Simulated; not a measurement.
# O6Cr2, PBE +U with spin-orbit coupling: a self-consistent calculation at fixed positions

Program: an electronic-structure code (development build), plane waves with its own PAW datasets. The cell is strained, with displaced atoms. It was generated, and needn't be a real material.

## Input

Lengths are in Å, energies in eV and positions fractional. Keys for the starting density, mixing and convergence are left out.

```yaml
crystal:
  lattice:
    - [2.38753226, 4.18342239, 0.1142588]
    - [2.35798242, -4.16688456, -0.09358764]
    - [-0.02478899, -0.13949539, -5.78139586]
  atoms:
    - { symbol: O, position: [0.13559356, 0.45935339, 0.74629194] }
    - { symbol: O, position: [0.46948658, 0.12030997, 0.25962813] }
    - { symbol: Cr, position: [0.88108671, 0.11242235, 0.75903514], spin: 3, spin_axis: [-0.00429, -0.02412, -0.9997] }
    - { symbol: Cr, position: [0.11952184, 0.92818455, 0.24502477], spin: -3, spin_axis: [-0.00429, -0.02412, -0.9997] }
    - { symbol: O, position: [0.90570558, 0.87204688, 0.99611222] }
    - { symbol: O, position: [0.84997309, 0.85301552, 0.4950795] }
    - { symbol: O, position: [0.65886591, 0.19513173, 0.74140132] }
    - { symbol: O, position: [0.21215246, 0.6567892, 0.26589559] }
kpoints:
  mp_grid: { grid: [4, 5, 3], shift: [0.5, 0.0, 0.0] }
magnetization:
  noncollinear: true
  spin_orbit: true
scf:
  occupations: { method: fermi_dirac }
hamiltonian:
  pseudopotentials: { kind: paw_fr }
  xc: pbe
  hubbard:
    projectors: all-electron-ortho-atomic
    sites: [{ species: Cr, l: d, u_eff: 6.08 }]
basis:
  ecutwfc: 420
```

## Result

- Free energy: -10136.3893 eV per cell, -1267.0487 eV per atom (its zero depends on the PAW datasets)
- Energy extrapolated to zero smearing: -10136.3868 eV per cell
- Valence electrons: 64
- k-points at the start of the run: 60
- Spin: spinor wavefunctions
- Total spin moment of the cell: about (0.0, 0.0, 0.0) μB

Electrons near each atom are the smooth valence density's integral over a sphere (radii in Å: O 0.95, Cr 1.40). The spheres may overlap, only waves up to 11 Å⁻¹ are summed, and the values aren't ionic charges. The spin moments are the program's own, under a smooth weight round each atom that overlaps its neighbours', so an atom can show some of a neighbour's spin and they needn't add up to the total.

| Atom | Electrons | Spin moment (x, y, z), μB |
|---|---|---|
| O 1 | 5.88 | 0.00, 0.00, 0.00 |
| O 2 | 5.95 | 0.00, 0.00, -0.01 |
| Cr 3 | 18.07 | 0.00, 0.00, 0.01 |
| Cr 4 | 17.22 | 0.00, 0.00, 0.10 |
| O 5 | 5.80 | 0.00, 0.00, 0.01 |
| O 6 | 5.58 | 0.00, 0.00, -0.01 |
| O 7 | 6.41 | 0.00, 0.00, 0.00 |
| O 8 | 5.70 | 0.00, 0.00, -0.06 |

Eigenvalues of the Hubbard occupation matrices (spin and orbital together):

- Cr 3 3d: 0.40 0.40 0.41 0.41 0.42 0.42 0.45 0.46 0.52 0.52
- Cr 4 3d: 0.35 0.37 0.40 0.42 0.42 0.43 0.44 0.50 0.50 0.51

Long-wave Fourier components of the smooth valence density, as its integral over the cell times exp(-iG·r), in electrons:

| h k l | d, Å | Re | Im |
|---|---|---|---|
| 0 0 1 | 5.776 | -0.32 | -0.11 |
| 1 -1 0 | 4.171 | 0.35 | 0.69 |
| 1 0 0 | 4.137 | 19.9 | 1.52 |
| 0 1 0 | 4.113 | 22.1 | 0.32 |
| 1 -1 -1 | 3.463 | 25.5 | 1.07 |
| 1 0 -1 | 3.415 | 21.2 | -4.89 |
| 0 1 1 | 3.377 | 18.2 | -5.70 |
| 0 1 -1 | 3.324 | -15.7 | 4.60 |
| 1 0 1 | 3.314 | -16.9 | 3.50 |
| 1 -1 1 | 3.306 | -23.0 | -2.67 |
| 0 0 2 | 2.888 | -26.2 | 1.65 |
| 1 -1 -2 | 2.431 | 16.0 | -1.79 |
| 2 -1 0 | 2.406 | 3.84 | 11.3 |
| 1 0 -2 | 2.404 | -3.62 | 8.65 |

This state isn't known to be the ground state.
